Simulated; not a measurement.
# Ca2Bi4, PBE: a self-consistent calculation at fixed positions

Program: an electronic-structure code (development build), plane waves with its own PAW datasets. The cell matches entry 7226121 of the Crystallography Open Database, at 0.994 times its volume per atom.

## Input

Lengths are in Å, energies in eV and positions fractional. Keys for the starting density, mixing and convergence are left out.

```yaml
crystal:
  lattice:
    - [4.687509, 0.0, 0.0]
    - [2.343754, -8.517255, 0.0]
    - [0.0, 0.0, -4.603379]
  atoms:
    - { symbol: Ca, position: [0.0974, 0.8052, 0.75] }
    - { symbol: Ca, position: [0.9026, 0.1948, 0.25] }
    - { symbol: Bi, position: [0.4342, 0.1316, 0.75] }
    - { symbol: Bi, position: [0.5658, 0.8684, 0.25] }
    - { symbol: Bi, position: [0.7449, 0.5102, 0.75] }
    - { symbol: Bi, position: [0.2551, 0.4898, 0.25] }
kpoints:
  mp_grid: { grid: [4, 2, 4], shift: [0.5, 0.0, 0.5] }
magnetization:
  spin_polarized: false
scf:
  occupations: { method: fermi_dirac }
  lower_state_search: "off"
hamiltonian:
  pseudopotentials: { kind: paw }
  xc: pbe
basis:
  ecutwfc: 420
```

## Result

- Free energy: -53223.1499 eV per cell, -8870.5250 eV per atom (its zero depends on the PAW datasets)
- Energy extrapolated to zero smearing: -53223.0959 eV per cell
- Valence electrons: 80
- k-points at the start of the run: 8
- Spin: not polarised

Electrons near each atom are the smooth valence density's integral over a sphere (radii in Å: Ca 1.40, Bi 1.40). The spheres may overlap, only waves up to 11 Å⁻¹ are summed, and the values aren't ionic charges.

| Atom | Electrons |
|---|---|
| Ca 1 | 8.42 |
| Ca 2 | 8.42 |
| Bi 3 | 12.87 |
| Bi 4 | 12.87 |
| Bi 5 | 12.83 |
| Bi 6 | 12.83 |

Long-wave Fourier components of the smooth valence density, as the integral over the cell of the density times exp(-iG·r), in electrons:

| h k l | d, Å | Re | Im |
|---|---|---|---|
| 0 1 0 | 8.517 | -2.63 | 0.00 |
| 1 0 0 | 4.519 | -8.87 | 0.00 |
| 1 1 0 | 4.519 | -8.87 | 0.00 |
| 0 2 0 | 4.259 | 8.30 | 0.00 |
| 0 1 1 | 4.050 | 0.89 | 0.00 |
| 0 1 -1 | 4.050 | -0.89 | 0.00 |
| 1 2 0 | 3.615 | -7.67 | 0.00 |
| 1 -1 0 | 3.615 | -7.67 | 0.00 |
| 1 0 1 | 3.225 | -3.44 | 0.00 |
| 1 0 -1 | 3.225 | 3.44 | 0.00 |
| 1 1 1 | 3.225 | 3.45 | 0.00 |
| 1 1 -1 | 3.225 | -3.45 | 0.00 |
| 0 2 1 | 3.126 | 11.3 | 0.00 |
| 0 2 -1 | 3.126 | -11.3 | 0.00 |

This state isn't known to be the ground state.
